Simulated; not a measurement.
# Pb2O6N2F2, r2SCAN: a self-consistent calculation at fixed positions

Program: an electronic-structure code (development build), plane waves with its own PAW datasets. The cell is a crystal's, with a point defect. It was generated, and needn't be a real material.

## Input

Lengths are in Å, energies in eV and positions fractional. Keys for the starting density, mixing and convergence are left out.

```yaml
crystal:
  lattice:
    - [-5.30954, 0.007401, -0.003651]
    - [0.003466, 0.003886, 5.038748]
    - [-0.009044, 7.737184, 2.525335]
  atoms:
    - { symbol: Pb, position: [0.005672, 0.119661, 0.756131] }
    - { symbol: Pb, position: [0.983716, 0.892787, 0.235267] }
    - { symbol: O, position: [0.476194, 0.078839, 0.21925] }
    - { symbol: O, position: [0.281462, 0.670019, 0.63475] }
    - { symbol: O, position: [0.691357, 0.318261, 0.373697] }
    - { symbol: O, position: [0.6769, 0.66105, 0.643403] }
    - { symbol: O, position: [0.301692, 0.296762, 0.372506] }
    - { symbol: "N", position: [0.492102, 0.536651, 0.67618] }
    - { symbol: "N", position: [0.519292, 0.203315, 0.331179] }
    - { symbol: F, position: [0.772819, 0.744913, 0.978649] }
    - { symbol: F, position: [0.223929, 0.772701, 0.995754] }
    - { symbol: O, position: [0.995049, 0.280331, 0.999553] }
kpoints:
  mp_grid: { grid: [4, 4, 3], shift: [0.0, 0.5, 0.5] }
magnetization:
  spin_polarized: false
scf:
  occupations: { method: gaussian, width: 0.0765 }
  lower_state_search: "off"
hamiltonian:
  pseudopotentials: { kind: paw }
  xc: r2scan
basis:
  ecutwfc: 500
```

## Result

- Free energy: -29626.3711 eV per cell, -2468.8643 eV per atom (its zero depends on the PAW datasets)
- Energy extrapolated to zero smearing: -29626.3389 eV per cell
- Valence electrons: 88
- k-points at the start of the run: 24
- Spin: not polarised

Electrons near each atom are the smooth valence density's integral over a sphere (radii in Å: Pb 1.40, O 0.95, N 1.02, F 0.96). The spheres may overlap, only waves up to 11 Å⁻¹ are summed, and the values aren't ionic charges.

| Atom | Electrons |
|---|---|
| Pb 1 | 11.69 |
| Pb 2 | 11.72 |
| O 3 | 5.89 |
| O 4 | 5.83 |
| O 5 | 6.09 |
| O 6 | 6.14 |
| O 7 | 5.81 |
| N 8 | 6.21 |
| N 9 | 6.65 |
| F 10 | 6.58 |
| F 11 | 6.60 |
| O 12 | 5.37 |

Long-wave Fourier components of the smooth valence density, as its integral over the cell times exp(-iG·r), in electrons:

| h k l | d, Å | Re | Im |
|---|---|---|---|
| 0 0 1 | 7.735 | 2.60 | -3.80 |
| 1 0 0 | 5.309 | 8.47 | -0.32 |
| 0 1 1 | 4.793 | 0.66 | -1.15 |
| 0 1 0 | 4.789 | 7.99 | 0.74 |
| 1 0 1 | 4.383 | 16.0 | 5.58 |
| 1 0 -1 | 4.372 | 14.8 | -4.51 |
| 0 0 2 | 3.868 | -11.5 | -0.54 |
| 0 1 2 | 3.607 | 4.44 | 12.0 |
| 0 1 -1 | 3.601 | 16.0 | 19.0 |
| 1 -1 0 | 3.560 | 13.5 | -3.00 |
| 1 -1 -1 | 3.559 | 17.7 | -4.61 |
| 1 1 1 | 3.557 | 16.7 | 3.27 |
| 1 1 0 | 3.552 | 12.7 | 0.17 |
| 1 0 2 | 3.130 | -3.04 | 0.47 |

This state isn't known to be the ground state.
